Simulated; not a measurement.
# Y2Nb2O8, PBE: a self-consistent calculation at fixed positions

Program: an electronic-structure code (development build), plane waves with its own PAW datasets. The cell is strained, with displaced atoms. It was generated, and needn't be a real material.

## Input

Lengths are in Å, energies in eV and positions fractional. Keys for the starting density, mixing and convergence are left out.

```yaml
crystal:
  lattice:
    - [-0.146105, 5.572366, 3.721725]
    - [3.781365, 0.085496, 3.602406]
    - [4.122177, -0.051713, -3.625072]
  atoms:
    - { symbol: "Y", position: [0.783554, 0.623815, 0.126348] }
    - { symbol: "Y", position: [0.254496, 0.365428, 0.86403] }
    - { symbol: Nb, position: [0.709912, 0.12708, 0.594316] }
    - { symbol: Nb, position: [0.307462, 0.866542, 0.422897] }
    - { symbol: O, position: [0.566872, 0.424669, 0.786611] }
    - { symbol: O, position: [0.591834, 0.988533, 0.297783] }
    - { symbol: O, position: [0.450112, 0.555833, 0.195485] }
    - { symbol: O, position: [0.450099, 0.995497, 0.706552] }
    - { symbol: O, position: [0.940145, 0.259559, 0.567] }
    - { symbol: O, position: [0.906951, 0.783946, 0.858791] }
    - { symbol: O, position: [0.091505, 0.726202, 0.443605] }
    - { symbol: O, position: [0.093745, 0.213304, 0.129159] }
kpoints:
  mp_grid: { grid: [3, 4, 4], shift: [0.5, 0.5, 0.0] }
magnetization:
  spin_polarized: false
scf:
  occupations: { method: cold, width: 0.0273 }
  lower_state_search: "off"
hamiltonian:
  pseudopotentials: { kind: paw }
  xc: pbe
basis:
  ecutwfc: 420
```

## Result

- Free energy: -21358.0334 eV per cell, -1779.8361 eV per atom (its zero depends on the PAW datasets)
- Energy extrapolated to zero smearing: -21358.0334 eV per cell
- Valence electrons: 96
- k-points at the start of the run: 24
- Spin: not polarised

Electrons near each atom are the smooth valence density's integral over a sphere (radii in Å: Y 1.40, Nb 1.40, O 0.95). The spheres may overlap, only waves up to 11 Å⁻¹ are summed, and the values aren't ionic charges.

| Atom | Electrons |
|---|---|
| Y 1 | 8.86 |
| Y 2 | 8.83 |
| Nb 3 | 12.06 |
| Nb 4 | 11.96 |
| O 5 | 5.68 |
| O 6 | 5.78 |
| O 7 | 5.62 |
| O 8 | 5.84 |
| O 9 | 5.68 |
| O 10 | 5.81 |
| O 11 | 5.73 |
| O 12 | 5.73 |

Long-wave Fourier components of the smooth valence density, as the integral over the cell of the density times exp(-iG·r), in electrons:

| h k l | d, Å | Re | Im |
|---|---|---|---|
| 1 0 0 | 5.500 | -5.80 | 1.04 |
| 1 0 -1 | 4.939 | 6.68 | 1.63 |
| 0 0 1 | 4.853 | -8.71 | 1.98 |
| 1 1 0 | 4.766 | -1.55 | 1.34 |
| 0 1 0 | 4.639 | 4.35 | -0.23 |
| 0 1 1 | 3.947 | -5.27 | 0.03 |
| 1 1 -1 | 3.611 | -0.88 | 0.06 |
| 1 1 1 | 3.223 | -23.7 | 0.86 |
| 1 -1 -1 | 3.191 | 26.3 | -2.15 |
| 2 0 -1 | 3.077 | 5.04 | 1.33 |
| 2 1 -1 | 3.074 | 18.8 | -2.86 |
| 2 1 0 | 3.047 | -11.0 | -2.01 |
| 1 0 1 | 3.015 | -2.06 | -0.08 |
| 0 1 -1 | 2.966 | -26.0 | -1.58 |

This state isn't known to be the ground state.
